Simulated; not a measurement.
# Hf2Co4Sn2, r2SCAN: a self-consistent calculation at fixed positions

Program: an electronic-structure code (development build), plane waves with its own PAW datasets. The cell is strained, with displaced atoms. It was generated, and needn't be a real material.

## Input

Lengths are in Å, energies in eV and positions fractional. Keys for the starting density, mixing and convergence are left out.

```yaml
crystal:
  lattice:
    - [-3.153072, 6.30202, 2.998887]
    - [3.073026, -0.05359, 3.026021]
    - [3.071682, 3.136438, -0.052245]
  atoms:
    - { symbol: Hf, position: [0.016766, 0.966675, 0.966169] }
    - { symbol: Hf, position: [0.467115, 0.442184, 0.034024] }
    - { symbol: Co, position: [0.131945, 0.404447, 0.239745] }
    - { symbol: Co, position: [0.639242, 0.89063, 0.244811] }
    - { symbol: Co, position: [0.387601, 0.128817, 0.76595] }
    - { symbol: Co, position: [0.878046, 0.659256, 0.695908] }
    - { symbol: Sn, position: [0.272472, 0.735842, 0.513815] }
    - { symbol: Sn, position: [0.772318, 0.202236, 0.493363] }
kpoints:
  mp_grid: { grid: [3, 5, 5], shift: [0.5, 0.0, 0.0] }
magnetization:
  spin_polarized: false
scf:
  occupations: { method: fermi_dirac, width: 0.1068 }
  lower_state_search: "off"
hamiltonian:
  pseudopotentials: { kind: paw }
  xc: r2scan
basis:
  ecutwfc: 500
```

## Result

- Free energy: -64069.5815 eV per cell, -8008.6977 eV per atom (its zero depends on the PAW datasets)
- Energy extrapolated to zero smearing: -64069.4251 eV per cell
- Valence electrons: 148
- k-points at the start of the run: 38
- Spin: not polarised

Electrons near each atom are the smooth valence density's integral over a sphere (radii in Å: Hf 1.40, Co 1.39, Sn 1.40). The spheres may overlap, only waves up to 11 Å⁻¹ are summed, and the values aren't ionic charges.

| Atom | Electrons |
|---|---|
| Hf 1 | 24.24 |
| Hf 2 | 24.30 |
| Co 3 | 17.15 |
| Co 4 | 16.84 |
| Co 5 | 17.11 |
| Co 6 | 16.93 |
| Sn 7 | 12.67 |
| Sn 8 | 12.61 |

Long-wave Fourier components of the smooth valence density, as the integral over the cell of the density times exp(-iG·r), in electrons:

| h k l | d, Å | Re | Im |
|---|---|---|---|
| 1 0 0 | 7.163 | 0.27 | -6.22 |
| 1 0 1 | 3.800 | -2.69 | -4.00 |
| 0 1 0 | 3.701 | 4.19 | 0.09 |
| 0 1 1 | 3.697 | -1.68 | 2.61 |
| 1 -1 0 | 3.602 | 19.8 | -2.75 |
| 0 0 1 | 3.601 | 17.2 | -0.44 |
| 2 0 0 | 3.582 | 17.6 | 9.05 |
| 1 1 1 | 3.520 | 20.9 | 12.1 |
| 2 0 1 | 3.156 | 1.00 | 0.18 |
| 1 -1 -1 | 3.092 | -2.55 | -12.5 |
| 1 1 0 | 3.045 | -1.45 | 21.9 |
| 2 -1 0 | 2.885 | -1.84 | -2.66 |
| 1 0 -1 | 2.841 | -4.28 | -14.5 |
| 2 1 1 | 2.804 | 8.06 | -2.44 |

This state isn't known to be the ground state. Spin polarisation was switched off, and a magnetic state may lie much lower.
